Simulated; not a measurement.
# Si2Ca2Pb2, LDA with spin-orbit coupling: a self-consistent calculation at fixed positions

Program: an electronic-structure code (development build), plane waves with its own PAW datasets. The cell is a known structure type with other elements put in, at an estimated volume. It was generated, and needn't be a real material.

## Input

Lengths are in Å, energies in eV and positions fractional. Keys for the starting density, mixing and convergence are left out.

```yaml
crystal:
  lattice:
    - [4.556174, 0.0, 0.0]
    - [0.0, 4.556174, 0.0]
    - [0.0, 0.0, 7.80591]
  atoms:
    - { symbol: Si, position: [0.0, 0.5, 0.706] }
    - { symbol: Si, position: [0.5, 0.0, 0.294] }
    - { symbol: Ca, position: [0.0, 0.5, 0.169] }
    - { symbol: Ca, position: [0.5, 0.0, 0.831] }
    - { symbol: Pb, position: [0.0, 0.0, 0.0] }
    - { symbol: Pb, position: [0.5, 0.5, 0.0] }
kpoints:
  mp_grid: { grid: [4, 4, 3], shift: [0.0, 0.0, 0.5] }
magnetization:
  noncollinear: true
  spin_orbit: true
scf:
  occupations: { method: fermi_dirac }
hamiltonian:
  pseudopotentials: { kind: paw_fr }
  xc: lda
basis:
  ecutwfc: 420
```

## Result

- Free energy: -28035.4395 eV per cell, -4672.5732 eV per atom (its zero depends on the PAW datasets)
- Energy extrapolated to zero smearing: -28035.3915 eV per cell
- Valence electrons: 56
- k-points at the start of the run: 12
- Spin: spinor wavefunctions, with every site's spin moment under 0.01 μB

Electrons near each atom are the smooth valence density's integral over a sphere (radii in Å: Si 1.40, Ca 1.40, Pb 1.40). The spheres may overlap, only waves up to 11 Å⁻¹ are summed, and the values aren't ionic charges.

| Atom | Electrons |
|---|---|
| Si 1 | 2.78 |
| Si 2 | 2.78 |
| Ca 3 | 8.94 |
| Ca 4 | 8.94 |
| Pb 5 | 12.50 |
| Pb 6 | 12.50 |

Long-wave Fourier components of the smooth valence density, as its integral over the cell times exp(-iG·r), in electrons:

| h k l | d, Å | Re | Im |
|---|---|---|---|
| 0 0 1 | 7.806 | 32.1 | 0.00 |
| 0 1 1 | 3.935 | 0.00 | 8.33 |
| 0 1 -1 | 3.935 | 0.00 | -8.33 |
| 1 0 1 | 3.935 | 0.00 | -8.33 |
| 1 0 -1 | 3.935 | 0.00 | 8.33 |
| 0 0 2 | 3.903 | 8.65 | 0.00 |
| 1 1 0 | 3.222 | 2.00 | 0.00 |
| 1 -1 0 | 3.222 | 2.00 | 0.00 |
| 1 1 1 | 2.978 | 9.80 | 0.00 |
| 1 1 -1 | 2.978 | 9.80 | 0.00 |
| 1 -1 1 | 2.978 | 9.80 | 0.00 |
| 1 -1 -1 | 2.978 | 9.80 | 0.00 |
| 0 1 2 | 2.964 | 0.00 | 10.6 |
| 0 1 -2 | 2.964 | 0.00 | -10.6 |

This state isn't known to be the ground state.
